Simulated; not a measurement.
# Nd4Au4, r2SCAN +U: a self-consistent calculation at fixed positions

Program: an electronic-structure code (development build), plane waves with its own PAW datasets. The cell is a known structure type with other elements put in, then strained and with its atoms displaced. It was generated, and needn't be a real material.

## Input

Lengths are in Å, energies in eV and positions fractional. Keys for the starting density, mixing and convergence are left out.

```yaml
crystal:
  lattice:
    - [5.585935, -0.040919, -0.027034]
    - [-0.040919, 5.802865, 0.082643]
    - [-0.038236, 0.116888, 8.020086]
  atoms:
    - { symbol: Nd, position: [0.975543, 0.017666, 0.25433], spin: 3.0 }
    - { symbol: Nd, position: [0.008794, 0.956378, 0.745549], spin: 3.0 }
    - { symbol: Nd, position: [0.470462, 0.474595, 0.748721], spin: 3.0 }
    - { symbol: Nd, position: [0.527337, 0.516784, 0.25841], spin: 3.0 }
    - { symbol: Au, position: [0.505671, 0.014187, 0.034131] }
    - { symbol: Au, position: [0.519318, 0.985023, 0.482384] }
    - { symbol: Au, position: [0.011173, 0.5122, 0.004593] }
    - { symbol: Au, position: [0.008516, 0.494293, 0.497823] }
kpoints:
  mp_grid: { grid: [3, 3, 3], shift: [0.0, 0.0, 0.5] }
magnetization:
  spin_polarized: true
scf:
  occupations: { method: fermi_dirac }
hamiltonian:
  pseudopotentials: { kind: paw }
  xc: r2scan
  hubbard:
    projectors: all-electron-ortho-atomic
    sites: [{ species: Nd, l: f, u: 5.03, j: 0.55 }]
basis:
  ecutwfc: 500
```

## Result

- Free energy: -82041.7334 eV per cell, -10255.2167 eV per atom (its zero depends on the PAW datasets)
- Energy extrapolated to zero smearing: -82041.6410 eV per cell
- Valence electrons: 132
- k-points at the start of the run: 14
- Spin: collinear
- Total spin moment of the cell: about 17.5 μB

Electrons near each atom are the smooth valence density's integral over a sphere (radii in Å: Nd 1.40, Au 1.40). The spheres may overlap, only waves up to 11 Å⁻¹ are summed, and the values aren't ionic charges. The spin moments are the program's own, from other spheres that don't overlap.

| Atom | Electrons | Spin moment, μB |
|---|---|---|
| Nd 1 | 11.64 | 3.94 |
| Nd 2 | 11.61 | 3.99 |
| Nd 3 | 11.61 | 3.99 |
| Nd 4 | 11.63 | 3.97 |
| Au 5 | 17.78 | 0.02 |
| Au 6 | 17.79 | 0.03 |
| Au 7 | 17.78 | 0.03 |
| Au 8 | 17.79 | 0.04 |

Long-wave Fourier components of the smooth valence density, as its integral over the cell times exp(-iG·r), in electrons:

| h k l | d, Å | Re | Im |
|---|---|---|---|
| 0 0 1 | 8.017 | -1.74 | -6.50 |
| 0 1 0 | 5.801 | -0.36 | 1.95 |
| 1 0 0 | 5.585 | 0.27 | 1.48 |
| 0 1 1 | 4.765 | -1.43 | -5.80 |
| 0 1 -1 | 4.637 | 1.11 | 3.45 |
| 1 0 -1 | 4.603 | -5.60 | -6.12 |
| 1 0 1 | 4.563 | 5.93 | 2.76 |
| 1 -1 0 | 4.052 | -22.7 | 2.65 |
| 0 0 2 | 4.009 | 20.6 | -2.50 |
| 1 1 0 | 3.995 | -23.0 | 7.48 |
| 1 -1 -1 | 3.656 | -5.31 | -9.70 |
| 1 1 1 | 3.595 | -6.37 | 7.61 |
| 1 -1 1 | 3.578 | 3.11 | -0.12 |
| 1 1 -1 | 3.557 | 5.41 | -1.46 |

This state isn't known to be the ground state. An open f shell has many self-consistent states, and a run often ends in a higher one.
